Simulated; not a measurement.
# Pt7K4Ge2, PBE: a self-consistent calculation at fixed positions

Program: an electronic-structure code (development build), plane waves with its own PAW datasets. The cell is a known structure type with other elements put in, at an estimated volume. It was generated, and needn't be a real material.

## Input

Lengths are in Å, energies in eV and positions fractional. Keys for the starting density, mixing and convergence are left out.

```yaml
crystal:
  lattice:
    - [6.319125, 0.0, 0.0]
    - [-3.159562, 5.472524, 0.0]
    - [0.0, -3.648346, 9.170665]
  atoms:
    - { symbol: Pt, position: [0.0, 0.0, 0.0] }
    - { symbol: K, position: [0.189, 0.378, 0.567] }
    - { symbol: K, position: [0.811, 0.622, 0.433] }
    - { symbol: Pt, position: [0.77663, 0.98606, 0.76269] }
    - { symbol: Pt, position: [0.77663, 0.55326, 0.76269] }
    - { symbol: Pt, position: [0.20943, 0.98606, 0.76269] }
    - { symbol: Pt, position: [0.22337, 0.01394, 0.23731] }
    - { symbol: Pt, position: [0.79057, 0.01394, 0.23731] }
    - { symbol: Pt, position: [0.22337, 0.44674, 0.23731] }
    - { symbol: Ge, position: [0.4551, 0.9102, 0.3653] }
    - { symbol: Ge, position: [0.5449, 0.0898, 0.6347] }
    - { symbol: K, position: [0.3144, 0.6288, 0.9432] }
    - { symbol: K, position: [0.6856, 0.3712, 0.0568] }
kpoints:
  mp_grid: { grid: [4, 4, 2], shift: [0.0, 0.5, 0.5] }
magnetization:
  spin_polarized: false
scf:
  occupations: { method: fermi_dirac }
  lower_state_search: "off"
hamiltonian:
  pseudopotentials: { kind: paw }
  xc: pbe
basis:
  ecutwfc: 420
```

## Result

- Free energy: -102404.9263 eV per cell, -7877.3020 eV per atom (its zero depends on the PAW datasets)
- Energy extrapolated to zero smearing: -102404.8088 eV per cell
- Valence electrons: 190
- k-points at the start of the run: 10
- Spin: not polarised

Electrons near each atom are the smooth valence density's integral over a sphere (radii in Å: Pt 1.40, K 1.40, Ge 1.40). The spheres may overlap, only waves up to 11 Å⁻¹ are summed, and the values aren't ionic charges.

| Atom | Electrons |
|---|---|
| Pt 1 | 17.00 |
| K 2 | 7.84 |
| K 3 | 7.84 |
| Pt 4 | 16.93 |
| Pt 5 | 16.93 |
| Pt 6 | 16.93 |
| Pt 7 | 16.93 |
| Pt 8 | 16.93 |
| Pt 9 | 16.93 |
| Ge 10 | 13.37 |
| Ge 11 | 13.37 |
| K 12 | 7.83 |
| K 13 | 7.83 |

Long-wave Fourier components of the smooth valence density, as its integral over the cell times exp(-iG·r), in electrons:

| h k l | d, Å | Re | Im |
|---|---|---|---|
| 0 0 1 | 9.171 | 7.91 | 0.00 |
| 1 -1 0 | 5.367 | 9.36 | 0.00 |
| 0 1 -1 | 5.367 | 9.37 | 0.00 |
| 1 0 0 | 5.367 | 9.36 | 0.00 |
| 0 1 0 | 5.085 | 46.8 | 0.00 |
| 1 -1 1 | 5.085 | 46.8 | 0.00 |
| 1 0 -1 | 5.085 | 46.8 | 0.00 |
| 0 0 2 | 4.585 | -54.5 | 0.00 |
| 0 1 -2 | 4.282 | -3.12 | 0.00 |
| 1 0 1 | 4.282 | -3.13 | 0.00 |
| 1 -1 -1 | 4.282 | -3.13 | 0.00 |
| 0 1 1 | 3.880 | -0.84 | 0.00 |
| 1 0 -2 | 3.880 | -0.84 | 0.00 |
| 1 -1 2 | 3.880 | -0.84 | 0.00 |

This state isn't known to be the ground state.
